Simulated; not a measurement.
# Zr2Se2, BLYP: a self-consistent calculation at fixed positions

Program: an electronic-structure code (development build), plane waves with its own PAW datasets. The cell is a known structure type with other elements put in, then strained and with its atoms displaced. It was generated, and needn't be a real material.

## Input

Lengths are in Å, energies in eV and positions fractional. Keys for the starting density, mixing and convergence are left out.

```yaml
crystal:
  lattice:
    - [3.59231, -0.005252, 0.113784]
    - [-0.005252, 3.517584, -0.122639]
    - [0.202248, -0.217986, 6.599996]
  atoms:
    - { symbol: Zr, position: [0.941223, 0.43941, 0.232173] }
    - { symbol: Zr, position: [0.492407, 0.967714, 0.812441] }
    - { symbol: Se, position: [0.984496, 0.477171, 0.661068] }
    - { symbol: Se, position: [0.475327, 0.021376, 0.321764] }
kpoints:
  mp_grid: { grid: [5, 5, 3], shift: [0.5, 0.0, 0.5] }
magnetization:
  spin_polarized: false
scf:
  occupations: { method: methfessel_paxton, width: 0.031 }
  lower_state_search: "off"
hamiltonian:
  pseudopotentials: { kind: paw }
  xc: blyp
basis:
  ecutwfc: 420
```

## Result

- Free energy: -19355.9974 eV per cell, -4838.9993 eV per atom (its zero depends on the PAW datasets)
- Energy extrapolated to zero smearing: -19355.9973 eV per cell
- Valence electrons: 56
- k-points at the start of the run: 38
- Spin: not polarised

Electrons near each atom are the smooth valence density's integral over a sphere (radii in Å: Zr 1.40, Se 1.40). The spheres may overlap, only waves up to 11 Å⁻¹ are summed, and the values aren't ionic charges.

| Atom | Electrons |
|---|---|
| Zr 1 | 10.31 |
| Zr 2 | 10.03 |
| Se 3 | 15.34 |
| Se 4 | 15.53 |

Long-wave Fourier components of the smooth valence density, as its integral over the cell times exp(-iG·r), in electrons:

| h k l | d, Å | Re | Im |
|---|---|---|---|
| 0 0 1 | 6.579 | -9.04 | -1.47 |
| 1 0 0 | 3.587 | -0.31 | 1.59 |
| 0 1 0 | 3.512 | 0.32 | -4.56 |
| 0 0 2 | 3.289 | -23.3 | 1.86 |
| 1 0 1 | 3.235 | -2.82 | 8.28 |
| 0 1 -1 | 3.189 | 6.36 | 9.84 |
| 1 0 -1 | 3.070 | -2.76 | -7.70 |
| 0 1 1 | 3.014 | -0.73 | -6.47 |
| 1 1 0 | 2.510 | -26.7 | -6.78 |
| 1 -1 0 | 2.509 | -28.0 | -1.53 |
| 1 0 2 | 2.503 | 3.31 | -21.3 |
| 0 1 -2 | 2.486 | 0.46 | -17.6 |
| 1 -1 1 | 2.420 | 3.44 | 1.74 |
| 1 0 -2 | 2.353 | -1.56 | 18.2 |

This state isn't known to be the ground state.
